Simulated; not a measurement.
# Eu2Cu4Dy4, PBE: a self-consistent calculation at fixed positions

Program: an electronic-structure code (development build), plane waves with its own PAW datasets. The cell is a known structure type with other elements put in, at an estimated volume. It was generated, and needn't be a real material.

## Input

Lengths are in Å, energies in eV and positions fractional. Keys for the starting density, mixing and convergence are left out.

```yaml
crystal:
  lattice:
    - [4.08466789, 0.0, 0.0]
    - [-2.04233445, 3.5374315, 0.0]
    - [0.0, 0.0, 17.60262059]
  atoms:
    - { symbol: Eu, position: [0.0, 0.0, 0.0] }
    - { symbol: Eu, position: [0.0, 0.0, 0.5] }
    - { symbol: Cu, position: [0.6667, 0.3333, 0.17155] }
    - { symbol: Cu, position: [0.3334, 0.6667, 0.67155] }
    - { symbol: Cu, position: [0.6667, 0.3333, 0.32845] }
    - { symbol: Cu, position: [0.3333, 0.6666, 0.82845] }
    - { symbol: Dy, position: [0.3333, 0.6667, 0.10706] }
    - { symbol: Dy, position: [0.6666, 0.3333, 0.60706] }
    - { symbol: Dy, position: [0.3333, 0.6667, 0.39294] }
    - { symbol: Dy, position: [0.6667, 0.3334, 0.89294] }
kpoints:
  mp_grid: { grid: [5, 5, 1], shift: [0.0, 0.0, 0.0] }
magnetization:
  spin_polarized: true
scf:
  occupations: { method: gaussian, width: 0.0142 }
hamiltonian:
  pseudopotentials: { kind: paw }
  xc: pbe
basis:
  ecutwfc: 420
```

## Result

- Free energy: -86447.3479 eV per cell, -8644.7348 eV per atom (its zero depends on the PAW datasets)
- Energy extrapolated to zero smearing: -86447.3458 eV per cell
- Valence electrons: 190
- k-points at the start of the run: 13 (the crystal's symmetry wasn't imposed)
- Spin: collinear
- Total spin moment of the cell: about 0.0 μB

Electrons near each atom are the smooth valence density's integral over a sphere (radii in Å: Eu 1.40, Cu 1.40, Dy 1.40). The spheres may overlap, only waves up to 11 Å⁻¹ are summed, and the values aren't ionic charges. The spin moments are the program's own, from other spheres that don't overlap.

| Atom | Electrons | Spin moment, μB |
|---|---|---|
| Eu 1 | 15.07 | -6.84 |
| Eu 2 | 15.07 | 6.84 |
| Cu 3 | 18.46 | 0.00 |
| Cu 4 | 18.46 | 0.00 |
| Cu 5 | 18.46 | 0.00 |
| Cu 6 | 18.46 | 0.00 |
| Dy 7 | 18.04 | 4.51 |
| Dy 8 | 18.04 | -4.51 |
| Dy 9 | 18.04 | -4.51 |
| Dy 10 | 18.04 | 4.51 |

Long-wave Fourier components of the smooth valence density, as its integral over the cell times exp(-iG·r), in electrons:

| h k l | d, Å | Re | Im |
|---|---|---|---|
| 0 0 2 | 8.801 | 7.55 | 0.00 |
| 0 0 4 | 4.401 | -56.9 | 0.00 |
| 0 1 0 | 3.537 | -37.0 | 0.00 |
| 1 -1 0 | 3.537 | -37.0 | 0.00 |
| 1 0 0 | 3.537 | -37.0 | 0.00 |
| 0 1 1 | 3.468 | -17.4 | -0.01 |
| 0 1 -1 | 3.468 | 17.4 | 0.01 |
| 1 -1 1 | 3.468 | -17.4 | 0.02 |
| 1 -1 -1 | 3.468 | 17.4 | -0.02 |
| 1 0 1 | 3.468 | 17.4 | -0.01 |
| 1 0 -1 | 3.468 | -17.4 | 0.01 |
| 0 1 2 | 3.282 | 31.3 | -0.01 |
| 0 1 -2 | 3.282 | 31.3 | 0.02 |
| 1 -1 2 | 3.282 | 31.3 | -0.01 |

This state isn't known to be the ground state. An open f shell has many self-consistent states, and a run often ends in a higher one.
